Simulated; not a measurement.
# Ba2S6Ta2, PBE: a self-consistent calculation at fixed positions

Program: an electronic-structure code (development build), plane waves with its own PAW datasets. The cell is disordered. It was generated, and needn't be a real material.

## Input

Lengths are in Å, energies in eV and positions fractional. Keys for the starting density, mixing and convergence are left out.

```yaml
crystal:
  lattice:
    - [5.836522, -0.095942, -0.068233]
    - [0.301184, 5.511332, -0.343774]
    - [0.477165, -0.38401, 7.776627]
  atoms:
    - { symbol: Ba, position: [0.232519, 0.55179, 0.727736] }
    - { symbol: Ba, position: [0.412237, 0.479569, 0.17907] }
    - { symbol: S, position: [0.46006, 0.031476, 0.66258] }
    - { symbol: S, position: [0.664628, 0.149359, 0.41185] }
    - { symbol: S, position: [0.260997, 0.043826, 0.393779] }
    - { symbol: S, position: [0.95275, 0.102101, 0.620347] }
    - { symbol: S, position: [0.518233, 0.926984, 0.950059] }
    - { symbol: S, position: [0.685589, 0.310607, 0.834672] }
    - { symbol: Ta, position: [0.973361, 0.987233, 0.048413] }
    - { symbol: Ta, position: [0.890177, 0.687267, 0.391421] }
kpoints:
  mp_grid: { grid: [3, 4, 3], shift: [0.0, 0.0, 0.5] }
magnetization:
  spin_polarized: false
scf:
  occupations: { method: fermi_dirac }
  lower_state_search: "off"
hamiltonian:
  pseudopotentials: { kind: paw }
  xc: pbe
basis:
  ecutwfc: 420
```

## Result

- Free energy: -37171.1158 eV per cell, -3717.1116 eV per atom (its zero depends on the PAW datasets)
- Energy extrapolated to zero smearing: -37170.9388 eV per cell
- Valence electrons: 82
- k-points at the start of the run: 19
- Spin: not polarised

Electrons near each atom are the smooth valence density's integral over a sphere (radii in Å: Ba 1.40, S 1.32, Ta 1.40). The spheres may overlap, only waves up to 11 Å⁻¹ are summed, and the values aren't ionic charges.

| Atom | Electrons |
|---|---|
| Ba 1 | 7.41 |
| Ba 2 | 7.41 |
| S 3 | 5.33 |
| S 4 | 5.27 |
| S 5 | 5.25 |
| S 6 | 5.27 |
| S 7 | 5.24 |
| S 8 | 5.28 |
| Ta 9 | 10.64 |
| Ta 10 | 10.77 |

Long-wave Fourier components of the smooth valence density, as its integral over the cell times exp(-iG·r), in electrons:

| h k l | d, Å | Re | Im |
|---|---|---|---|
| 0 0 1 | 7.744 | -3.01 | -1.75 |
| 1 0 0 | 5.824 | 3.63 | 2.07 |
| 0 1 0 | 5.493 | 10.9 | 0.71 |
| 1 0 1 | 4.782 | 0.40 | -5.54 |
| 0 1 -1 | 4.732 | -3.19 | -1.71 |
| 1 0 -1 | 4.537 | -5.84 | 3.01 |
| 0 1 1 | 4.264 | 8.25 | 0.20 |
| 1 1 0 | 4.088 | 6.12 | 11.9 |
| 1 -1 0 | 3.910 | 3.50 | -3.16 |
| 0 0 2 | 3.872 | 2.51 | 3.29 |
| 1 1 -1 | 3.682 | 9.88 | -1.85 |
| 1 -1 1 | 3.664 | -1.74 | -4.04 |
| 1 1 1 | 3.552 | 13.8 | 0.41 |
| 0 1 -2 | 3.342 | 18.6 | 4.90 |

This state isn't known to be the ground state.
